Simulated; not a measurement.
# PbSe2Pd2, PBE: a self-consistent calculation at fixed positions

Program: an electronic-structure code (development build), plane waves with its own PAW datasets. The cell is a slab in vacuum. It was generated, and needn't be a real material.

## Input

Lengths are in Å, energies in eV and positions fractional. Keys for the starting density, mixing and convergence are left out.

```yaml
crystal:
  lattice:
    - [3.96673, 0.0, 0.0]
    - [1.994219, -7.241379, 0.0]
    - [0.0, 0.0, 19.72854376]
  atoms:
    - { symbol: Pb, position: [0.945553, 0.121306, 0.56915218] }
    - { symbol: Se, position: [0.347227, 0.363318, 0.45773864] }
    - { symbol: Se, position: [0.61878, 0.80593, 0.50195068] }
    - { symbol: Pd, position: [0.79259, 0.522073, 0.43084782], spin: 1.0 }
    - { symbol: Pd, position: [0.227997, 0.589263, 0.52675718], spin: 1.0 }
kpoints:
  mp_grid: { grid: [5, 3, 1], shift: [0.0, 0.5, 0.0] }
magnetization:
  spin_polarized: true
scf:
  occupations: { method: gaussian, width: 0.1718 }
hamiltonian:
  pseudopotentials: { kind: paw }
  xc: pbe
efield:
  axis: 3
  dipole_correction: true
basis:
  ecutwfc: 420
```

## Result

- Free energy: -36788.5987 eV per cell, -7357.7197 eV per atom (its zero depends on the PAW datasets)
- Energy extrapolated to zero smearing: -36788.5753 eV per cell
- Valence electrons: 82
- k-points at the start of the run: 8
- Spin: collinear, with every site's spin moment under 0.01 μB

Electrons near each atom are the smooth valence density's integral over a sphere (radii in Å: Pb 1.40, Se 1.40, Pd 1.40). The spheres may overlap, only waves up to 11 Å⁻¹ are summed, and the values aren't ionic charges.

| Atom | Electrons |
|---|---|
| Pb 1 | 11.77 |
| Se 2 | 15.52 |
| Se 3 | 14.95 |
| Pd 4 | 17.43 |
| Pd 5 | 17.52 |

Long-wave Fourier components of the smooth valence density, as its integral over the cell times exp(-iG·r), in electrons:

| h k l | d, Å | Re | Im |
|---|---|---|---|
| 0 0 1 | 19.729 | -77.3 | -2.73 |
| 0 0 2 | 9.864 | 64.3 | 4.96 |
| 0 1 0 | 7.241 | -26.2 | 5.40 |
| 0 1 1 | 6.798 | 24.6 | 4.45 |
| 0 1 -1 | 6.798 | 24.8 | -16.9 |
| 0 0 3 | 6.576 | -46.5 | -6.21 |
| 0 1 2 | 5.837 | -19.7 | -10.2 |
| 0 1 -2 | 5.837 | -21.5 | 27.0 |
| 0 0 4 | 4.932 | 27.8 | 6.16 |
| 0 1 3 | 4.868 | 12.0 | 10.8 |
| 0 1 -3 | 4.868 | 17.2 | -33.2 |
| 0 1 4 | 4.076 | -2.64 | -6.71 |
| 0 1 -4 | 4.076 | -13.0 | 34.4 |
| 0 0 5 | 3.946 | -11.7 | -4.77 |

This state isn't known to be the ground state.
